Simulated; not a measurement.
# PdO2Ag2, r2SCAN with spin-orbit coupling: a self-consistent calculation at fixed positions

Program: an electronic-structure code (development build), plane waves with its own PAW datasets. The cell is strained, with displaced atoms. It was generated, and needn't be a real material.

## Input

Lengths are in Å, energies in eV and positions fractional. Keys for the starting density, mixing and convergence are left out.

```yaml
crystal:
  lattice:
    - [-0.083567, 3.00531, -0.021147]
    - [4.455125, -0.12655, 0.050964]
    - [2.130412, 1.474172, -5.04116]
  atoms:
    - { symbol: Pd, position: [0.011401, 0.007213, 0.001923] }
    - { symbol: O, position: [0.364816, 0.857963, 0.278537] }
    - { symbol: O, position: [0.631201, 0.148099, 0.720545] }
    - { symbol: Ag, position: [0.357904, 0.359804, 0.290399] }
    - { symbol: Ag, position: [0.654555, 0.643847, 0.713332] }
kpoints:
  mp_grid: { grid: [6, 5, 4], shift: [0.5, 0.5, 0.5] }
magnetization:
  noncollinear: true
  spin_orbit: true
scf:
  occupations: { method: fermi_dirac }
hamiltonian:
  pseudopotentials: { kind: paw_fr }
  xc: r2scan
basis:
  ecutwfc: 500
```

## Result

- Free energy: -23304.4232 eV per cell, -4660.8846 eV per atom (its zero depends on the PAW datasets)
- Energy extrapolated to zero smearing: -23304.4185 eV per cell
- Valence electrons: 68
- k-points at the start of the run: 60
- Spin: spinor wavefunctions, with every site's spin moment under 0.01 μB

Electrons near each atom are the smooth valence density's integral over a sphere (radii in Å: Pd 1.40, O 0.95, Ag 1.40). The spheres may overlap, only waves up to 11 Å⁻¹ are summed, and the values aren't ionic charges.

| Atom | Electrons |
|---|---|
| Pd 1 | 17.54 |
| O 2 | 5.63 |
| O 3 | 5.63 |
| Ag 4 | 18.02 |
| Ag 5 | 18.02 |

Long-wave Fourier components of the smooth valence density, as its integral over the cell times exp(-iG·r), in electrons:

| h k l | d, Å | Re | Im |
|---|---|---|---|
| 0 0 1 | 5.055 | 5.46 | -0.10 |
| 0 1 0 | 4.105 | 1.29 | -0.54 |
| 0 1 1 | 4.040 | 2.47 | -0.48 |
| 1 0 1 | 2.888 | -9.63 | -0.23 |
| 1 0 0 | 2.867 | -9.13 | -0.31 |
| 0 1 -1 | 2.715 | 24.5 | -0.19 |
| 0 1 2 | 2.659 | 24.5 | -1.37 |
| 1 -1 0 | 2.555 | 24.4 | -1.13 |
| 0 0 2 | 2.527 | -16.7 | 0.17 |
| 1 1 1 | 2.426 | 23.1 | -2.52 |
| 1 -1 1 | 2.303 | 6.83 | -0.12 |
| 1 -1 -1 | 2.259 | 4.15 | -0.01 |
| 1 0 2 | 2.256 | 32.6 | -1.83 |
| 1 0 -1 | 2.227 | 32.3 | -0.95 |

This state isn't known to be the ground state.
